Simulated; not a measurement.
# WAl2, B3LYP: a self-consistent calculation at fixed positions

Program: an electronic-structure code (development build), plane waves with its own PAW datasets. The system is an isolated atom, molecule or cluster in a periodic box.

## Input

Lengths are in Å, energies in eV and positions fractional. Keys for the starting density, mixing and convergence are left out.

```yaml
crystal:
  lattice:
    - [15.021002, 0.0, 0.0]
    - [0.0, 15.021002, 0.0]
    - [0.0, 0.0, 15.021002]
  atoms:
    - { symbol: W, position: [0.5, 0.5, 0.5], spin: 1 }
    - { symbol: Al, position: [0.502196646, 0.411866338, 0.639717403] }
    - { symbol: Al, position: [0.575227587, 0.454030816, 0.360278405] }
kpoints:
  mp_grid: { grid: [1, 1, 1], shift: [0, 0, 0] }
magnetization:
  spin_polarized: true
scf:
  occupations: { method: fermi_dirac }
hamiltonian:
  pseudopotentials: { kind: paw }
  xc: b3lyp
basis:
  ecutwfc: 420
```

## Result

- Free energy: -11470.3257 eV per cell, -3823.4419 eV per atom (its zero depends on the PAW datasets)
- Energy extrapolated to zero smearing: -11470.3252 eV per cell
- Valence electrons: 20
- k-points at the start of the run: 1
- Spin: collinear
- Total spin moment of the cell: about 4.0 μB

Electrons near each atom are the smooth valence density's integral over a sphere (radii in Å: W 1.40, Al 1.40). The spheres may overlap, only waves up to 11 Å⁻¹ are summed, and the values aren't ionic charges. The spin moments are the program's own, from other spheres that don't overlap.

| Atom | Electrons | Spin moment, μB |
|---|---|---|
| W 1 | 12.25 | 2.07 |
| Al 2 | 1.79 | 0.07 |
| Al 3 | 1.79 | 0.07 |

Long-wave Fourier components of the smooth valence density, as its integral over the cell times exp(-iG·r), in electrons:

| h k l | d, Å | Re | Im |
|---|---|---|---|
| 0 0 1 | 15.021 | -17.2 | 0.00 |
| 0 1 0 | 15.021 | -18.6 | -2.33 |
| 1 0 0 | 15.021 | -18.9 | 1.35 |
| 0 1 1 | 10.621 | 16.7 | 1.62 |
| 0 1 -1 | 10.621 | 15.7 | 1.18 |
| 1 0 1 | 10.621 | 17.2 | -1.04 |
| 1 0 -1 | 10.621 | 15.5 | -0.59 |
| 1 1 0 | 10.621 | 18.0 | 0.89 |
| 1 -1 0 | 10.621 | 17.2 | -3.29 |
| 1 1 1 | 8.672 | -17.0 | -0.78 |
| 1 1 -1 | 8.672 | -14.4 | -0.30 |
| 1 -1 1 | 8.672 | -15.5 | 2.20 |
| 1 -1 -1 | 8.672 | -14.9 | 1.75 |
| 0 0 2 | 7.511 | 11.7 | 0.00 |

This state isn't known to be the ground state.
